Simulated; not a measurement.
# Sr6Pt2, revPBE: a self-consistent calculation at fixed positions

Program: an electronic-structure code (development build), plane waves with its own PAW datasets. The cell is a known structure type with other elements put in, at an estimated volume. It was generated, and needn't be a real material.

## Input

Lengths are in Å, energies in eV and positions fractional. Keys for the starting density, mixing and convergence are left out.

```yaml
crystal:
  lattice:
    - [5.473121, 0.0, 0.0]
    - [-2.736561, 4.739864, 0.0]
    - [0.0, 0.0, 9.951347]
  atoms:
    - { symbol: Sr, position: [0.0, 0.0, 0.25] }
    - { symbol: Sr, position: [0.0, 0.0, 0.75] }
    - { symbol: Pt, position: [0.3333, 0.6667, 0.25] }
    - { symbol: Pt, position: [0.6666, 0.3333, 0.75] }
    - { symbol: Sr, position: [0.3333, 0.6667, 0.583] }
    - { symbol: Sr, position: [0.6666, 0.3333, 0.083] }
    - { symbol: Sr, position: [0.3333, 0.6667, 0.917] }
    - { symbol: Sr, position: [0.6667, 0.3334, 0.417] }
kpoints:
  mp_grid: { grid: [4, 4, 2], shift: [0.0, 0.0, 0.0] }
magnetization:
  spin_polarized: false
scf:
  occupations: { method: fermi_dirac, width: 0.1147 }
  lower_state_search: "off"
hamiltonian:
  pseudopotentials: { kind: paw }
  xc: revpbe
basis:
  ecutwfc: 420
```

## Result

- Free energy: -46361.9406 eV per cell, -5795.2426 eV per atom (its zero depends on the PAW datasets)
- Energy extrapolated to zero smearing: -46361.8013 eV per cell
- Valence electrons: 96
- k-points at the start of the run: 20
- Spin: not polarised

Electrons near each atom are the smooth valence density's integral over a sphere (radii in Å: Sr 1.40, Pt 1.40). The spheres may overlap, only waves up to 11 Å⁻¹ are summed, and the values aren't ionic charges.

| Atom | Electrons |
|---|---|
| Sr 1 | 8.11 |
| Sr 2 | 8.11 |
| Pt 3 | 16.83 |
| Pt 4 | 16.83 |
| Sr 5 | 8.08 |
| Sr 6 | 8.08 |
| Sr 7 | 8.08 |
| Sr 8 | 8.08 |

Long-wave Fourier components of the smooth valence density, as its integral over the cell times exp(-iG·r), in electrons:

| h k l | d, Å | Re | Im |
|---|---|---|---|
| 0 0 2 | 4.976 | -29.9 | 0.00 |
| 0 1 0 | 4.740 | -14.7 | 0.00 |
| 1 -1 0 | 4.740 | -14.7 | -0.01 |
| 1 0 0 | 4.740 | -14.7 | -0.01 |
| 0 1 1 | 4.279 | 13.3 | 0.00 |
| 0 1 -1 | 4.279 | -13.3 | 0.00 |
| 1 -1 1 | 4.279 | 13.3 | 0.00 |
| 1 -1 -1 | 4.279 | -13.3 | 0.00 |
| 1 0 1 | 4.279 | -13.3 | -0.01 |
| 1 0 -1 | 4.279 | 13.3 | 0.00 |
| 0 1 2 | 3.432 | -3.78 | 0.00 |
| 0 1 -2 | 3.432 | -3.78 | 0.00 |
| 1 -1 2 | 3.432 | -3.77 | 0.00 |
| 1 -1 -2 | 3.432 | -3.77 | 0.00 |

This state isn't known to be the ground state.
